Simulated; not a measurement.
# C6N2Br2, PBE: a self-consistent calculation at fixed positions

Program: an electronic-structure code (development build), plane waves with its own PAW datasets. The cell is strained, with displaced atoms. It was generated, and needn't be a real material.

## Input

Lengths are in Å, energies in eV and positions fractional. Keys for the starting density, mixing and convergence are left out.

```yaml
crystal:
  lattice:
    - [5.088642, -0.081936, 0.006974]
    - [-0.099279, 6.211437, 0.281258]
    - [-0.610678, 0.291184, 5.973756]
  atoms:
    - { symbol: C, position: [0.05472, 0.240427, 0.748179] }
    - { symbol: C, position: [0.976189, 0.728692, 0.273892] }
    - { symbol: C, position: [0.894019, 0.224579, 0.896894] }
    - { symbol: C, position: [0.127194, 0.750041, 0.114236] }
    - { symbol: C, position: [0.725971, 0.274889, 0.05233] }
    - { symbol: C, position: [0.28021, 0.774921, 0.96504] }
    - { symbol: "N", position: [0.584358, 0.238796, 0.180519] }
    - { symbol: "N", position: [0.416004, 0.740006, 0.82836] }
    - { symbol: Br, position: [0.220693, 0.248879, 0.541178] }
    - { symbol: Br, position: [0.732464, 0.755062, 0.46464] }
kpoints:
  mp_grid: { grid: [4, 3, 3], shift: [0.0, 0.0, 0.0] }
magnetization:
  spin_polarized: false
scf:
  occupations: { method: fermi_dirac }
  lower_state_search: "off"
hamiltonian:
  pseudopotentials: { kind: paw }
  xc: pbe
basis:
  ecutwfc: 420
```

## Result

- Free energy: -7830.0467 eV per cell, -783.0047 eV per atom (its zero depends on the PAW datasets)
- Energy extrapolated to zero smearing: -7830.0467 eV per cell
- Valence electrons: 48
- k-points at the start of the run: 19
- Spin: not polarised

Electrons near each atom are the smooth valence density's integral over a sphere (radii in Å: C 1.06, N 1.02, Br 1.40). The spheres may overlap, only waves up to 11 Å⁻¹ are summed, and the values aren't ionic charges.

| Atom | Electrons |
|---|---|
| C 1 | 4.66 |
| C 2 | 4.23 |
| C 3 | 4.56 |
| C 4 | 4.82 |
| C 5 | 5.17 |
| C 6 | 5.28 |
| N 7 | 5.39 |
| N 8 | 5.24 |
| Br 9 | 6.67 |
| Br 10 | 6.23 |

Long-wave Fourier components of the smooth valence density, as the integral over the cell of the density times exp(-iG·r), in electrons:

| h k l | d, Å | Re | Im |
|---|---|---|---|
| 0 1 0 | 6.189 | 0.56 | -0.01 |
| 0 0 1 | 5.956 | 4.80 | -0.41 |
| 1 0 0 | 5.062 | 2.82 | -0.81 |
| 0 1 1 | 4.504 | 3.31 | 0.34 |
| 0 1 -1 | 4.106 | -2.41 | -0.77 |
| 1 0 -1 | 4.059 | -7.34 | -0.90 |
| 1 -1 0 | 3.962 | -3.80 | 1.12 |
| 1 1 0 | 3.876 | 4.08 | -1.67 |
| 1 0 1 | 3.682 | 4.25 | -0.04 |
| 1 -1 -1 | 3.528 | -1.92 | -2.90 |
| 1 1 -1 | 3.275 | 2.33 | -0.17 |
| 1 1 1 | 3.223 | 27.5 | -0.55 |
| 1 -1 1 | 3.110 | -26.2 | 1.60 |
| 0 2 0 | 3.095 | -26.3 | -1.06 |

This state isn't known to be the ground state.
